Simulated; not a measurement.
# Mg2In4S8, PBE: a self-consistent calculation at fixed positions

Program: an electronic-structure code (development build), plane waves with its own PAW datasets. The cell is disordered. It was generated, and needn't be a real material.

## Input

Lengths are in Å, energies in eV and positions fractional. Keys for the starting density, mixing and convergence are left out.

```yaml
crystal:
  lattice:
    - [6.279919, 0.322838, -0.5953]
    - [0.697, 6.434634, -0.357664]
    - [-0.095951, -0.178633, 8.000753]
  atoms:
    - { symbol: Mg, position: [0.853444, 0.47212, 0.792897] }
    - { symbol: Mg, position: [0.640175, 0.83914, 0.01119] }
    - { symbol: In, position: [0.187413, 0.094852, 0.905727] }
    - { symbol: In, position: [0.291684, 0.623067, 0.782005] }
    - { symbol: In, position: [0.397461, 0.123607, 0.278088] }
    - { symbol: In, position: [0.847742, 0.90373, 0.639137] }
    - { symbol: S, position: [0.047262, 0.898494, 0.328891] }
    - { symbol: S, position: [0.531633, 0.27649, 0.608803] }
    - { symbol: S, position: [0.236431, 0.487524, 0.097383] }
    - { symbol: S, position: [0.361313, 0.938055, 0.582082] }
    - { symbol: S, position: [0.021677, 0.273948, 0.485421] }
    - { symbol: S, position: [0.672715, 0.502667, 0.344888] }
    - { symbol: S, position: [0.841013, 0.195641, 0.139157] }
    - { symbol: S, position: [0.271117, 0.543208, 0.42337] }
kpoints:
  mp_grid: { grid: [3, 3, 3], shift: [0.5, 0.0, 0.5] }
magnetization:
  spin_polarized: false
scf:
  occupations: { method: fermi_dirac, width: 0.013 }
  lower_state_search: "off"
hamiltonian:
  pseudopotentials: { kind: paw }
  xc: pbe
basis:
  ecutwfc: 420
```

## Result

- Free energy: -33451.1244 eV per cell, -2389.3660 eV per atom (its zero depends on the PAW datasets)
- Energy extrapolated to zero smearing: -33451.1228 eV per cell
- Valence electrons: 120
- k-points at the start of the run: 14
- Spin: not polarised

Electrons near each atom are the smooth valence density's integral over a sphere (radii in Å: Mg 1.40, In 1.40, S 1.32). The spheres may overlap, only waves up to 11 Å⁻¹ are summed, and the values aren't ionic charges.

| Atom | Electrons |
|---|---|
| Mg 1 | 8.73 |
| Mg 2 | 8.70 |
| In 3 | 11.36 |
| In 4 | 11.37 |
| In 5 | 11.32 |
| In 6 | 11.30 |
| S 7 | 5.06 |
| S 8 | 5.18 |
| S 9 | 5.09 |
| S 10 | 5.14 |
| S 11 | 5.06 |
| S 12 | 4.97 |
| S 13 | 5.06 |
| S 14 | 5.08 |

Long-wave Fourier components of the smooth valence density, as its integral over the cell times exp(-iG·r), in electrons:

| h k l | d, Å | Re | Im |
|---|---|---|---|
| 0 0 1 | 7.942 | -2.23 | 10.6 |
| 0 1 0 | 6.383 | 8.35 | -2.61 |
| 1 0 0 | 6.203 | 0.33 | -10.9 |
| 0 1 -1 | 5.134 | 13.3 | 7.78 |
| 1 0 -1 | 5.134 | 1.42 | -11.3 |
| 1 1 0 | 4.841 | -5.08 | -1.15 |
| 0 1 1 | 4.830 | -11.7 | -4.16 |
| 1 0 1 | 4.676 | -2.67 | 7.03 |
| 1 1 -1 | 4.379 | -10.2 | -17.0 |
| 1 -1 0 | 4.138 | 4.89 | 1.50 |
| 0 0 2 | 3.971 | -8.60 | 5.24 |
| 1 1 1 | 3.926 | -6.23 | -5.04 |
| 1 -1 -1 | 3.706 | 7.18 | 9.15 |
| 1 -1 1 | 3.635 | -5.20 | 7.27 |

This state isn't known to be the ground state.
